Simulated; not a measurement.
# Pt3La, HSE06: a self-consistent calculation at fixed positions

Program: an electronic-structure code (development build), plane waves with its own PAW datasets. The cell is strained, with displaced atoms. It was generated, and needn't be a real material.

## Input

Lengths are in Å, energies in eV and positions fractional. Keys for the starting density, mixing and convergence are left out.

```yaml
crystal:
  lattice:
    - [4.035005, -0.008311, 0.012989]
    - [-0.008311, 4.147934, -0.043096]
    - [0.012989, -0.043096, 4.113057]
  atoms:
    - { symbol: Pt, position: [0.964776, 0.509391, 0.51734] }
    - { symbol: Pt, position: [0.463546, 0.001134, 0.532194] }
    - { symbol: Pt, position: [0.463708, 0.512911, 0.952948] }
    - { symbol: La, position: [0.984694, 0.019146, 0.039595] }
kpoints:
  mp_grid: { grid: [3, 3, 3], shift: [0, 0, 0] }
magnetization:
  spin_polarized: false
scf:
  occupations: { method: fermi_dirac, width: 0.0434 }
hamiltonian:
  pseudopotentials: { kind: paw }
  xc: hse06
basis:
  ecutwfc: 420
```

## Result

The hybrid ran on the mesh above. Its free energy and density were then corrected to a 5×4×5 mesh, by adding the change that a PBE run showed between the two meshes.

- Free energy: -43833.1464 eV per cell, -10958.2866 eV per atom (its zero depends on the PAW datasets)
- Valence electrons: 65
- k-points at the start of the run: 14
- Spin: not polarised

Electrons near each atom are the smooth valence density's integral over a sphere (radii in Å: Pt 1.40, La 1.40). The spheres may overlap, only waves up to 11 Å⁻¹ are summed, and the values aren't ionic charges.

| Atom | Electrons |
|---|---|
| Pt 1 | 17.15 |
| Pt 2 | 17.19 |
| Pt 3 | 17.19 |
| La 4 | 8.55 |

Long-wave Fourier components of the smooth valence density, as its integral over the cell times exp(-iG·r), in electrons:

| h k l | d, Å | Re | Im |
|---|---|---|---|
| 0 1 0 | 4.147 | -7.42 | 1.06 |
| 0 0 1 | 4.112 | -7.86 | 6.65 |
| 1 0 0 | 4.035 | -7.08 | -2.59 |
| 0 1 -1 | 2.951 | -5.94 | 2.88 |
| 1 -1 0 | 2.898 | -6.66 | -1.37 |
| 0 1 1 | 2.890 | -6.72 | -3.14 |
| 1 0 1 | 2.889 | -5.33 | -6.72 |
| 1 1 0 | 2.886 | -6.49 | -2.57 |
| 1 0 -1 | 2.871 | -7.33 | 2.92 |
| 1 -1 1 | 2.390 | 26.0 | 6.43 |
| 1 1 -1 | 2.374 | 26.2 | 4.97 |
| 1 1 1 | 2.352 | 26.1 | 3.50 |
| 1 -1 -1 | 2.348 | 25.3 | 7.76 |
| 0 2 0 | 2.074 | 21.7 | -2.35 |

This state isn't known to be the ground state.
